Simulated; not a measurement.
# TaTlF5, a composed functional: a self-consistent calculation at fixed positions

Program: an electronic-structure code (development build), plane waves with its own PAW datasets. The cell is a known structure type with other elements put in, at an estimated volume. It was generated, and needn't be a real material.

## Input

Lengths are in Å, energies in eV and positions fractional. Keys for the starting density, mixing and convergence are left out.

```yaml
crystal:
  lattice:
    - [0.0, 0.0, 3.779434]
    - [3.876507, -3.265802, 1.889717]
    - [3.876507, 3.265802, -1.889717]
  atoms:
    - { symbol: Ta, position: [0.0, 0.0, 0.0] }
    - { symbol: Tl, position: [0.0, 0.5, 0.5] }
    - { symbol: F, position: [0.0, 0.74, 0.74] }
    - { symbol: F, position: [0.0, 0.26, 0.26] }
    - { symbol: F, position: [0.5, 0.5, 0.5] }
    - { symbol: F, position: [0.71, 0.79, 0.21] }
    - { symbol: F, position: [0.29, 0.21, 0.79] }
kpoints:
  mp_grid: { grid: [6, 4, 4], shift: [0.0, 0.0, 0.0] }
magnetization:
  spin_polarized: false
scf:
  occupations: { method: fermi_dirac }
  lower_state_search: "off"
hamiltonian:
  pseudopotentials: { kind: paw }
  xc: { exchange: rpbe, correlation: none }
basis:
  ecutwfc: 420
```

## Result

- Free energy: -25146.3581 eV per cell, -3592.3369 eV per atom (its zero depends on the PAW datasets)
- Energy extrapolated to zero smearing: -25146.2384 eV per cell
- Valence electrons: 61
- k-points at the start of the run: 34
- Spin: not polarised

Electrons near each atom are the smooth valence density's integral over a sphere (radii in Å: Ta 1.40, Tl 1.40, F 0.96). The spheres may overlap, only waves up to 11 Å⁻¹ are summed, and the values aren't ionic charges.

| Atom | Electrons |
|---|---|
| Ta 1 | 11.17 |
| Tl 2 | 12.99 |
| F 3 | 6.89 |
| F 4 | 6.89 |
| F 5 | 6.95 |
| F 6 | 6.83 |
| F 7 | 6.83 |

Long-wave Fourier components of the smooth valence density, as its integral over the cell times exp(-iG·r), in electrons:

| h k l | d, Å | Re | Im |
|---|---|---|---|
| 0 0 1 | 4.995 | -4.23 | 0.00 |
| 0 1 0 | 4.995 | -4.23 | 0.00 |
| 0 1 1 | 3.877 | 23.1 | 0.00 |
| 1 0 -1 | 3.397 | -6.58 | 0.00 |
| 1 1 0 | 3.397 | -6.58 | 0.00 |
| 1 0 0 | 3.271 | 17.5 | 0.00 |
| 1 1 -1 | 3.271 | 17.5 | 0.00 |
| 0 1 -1 | 3.266 | 21.5 | 0.00 |
| 1 1 1 | 2.500 | -6.12 | 0.00 |
| 1 2 0 | 2.500 | -6.12 | 0.00 |
| 1 -1 -1 | 2.500 | -6.12 | 0.00 |
| 1 0 -2 | 2.500 | -6.12 | 0.00 |
| 0 0 2 | 2.498 | -2.65 | 0.00 |
| 0 2 0 | 2.498 | -2.65 | 0.00 |

This state isn't known to be the ground state.
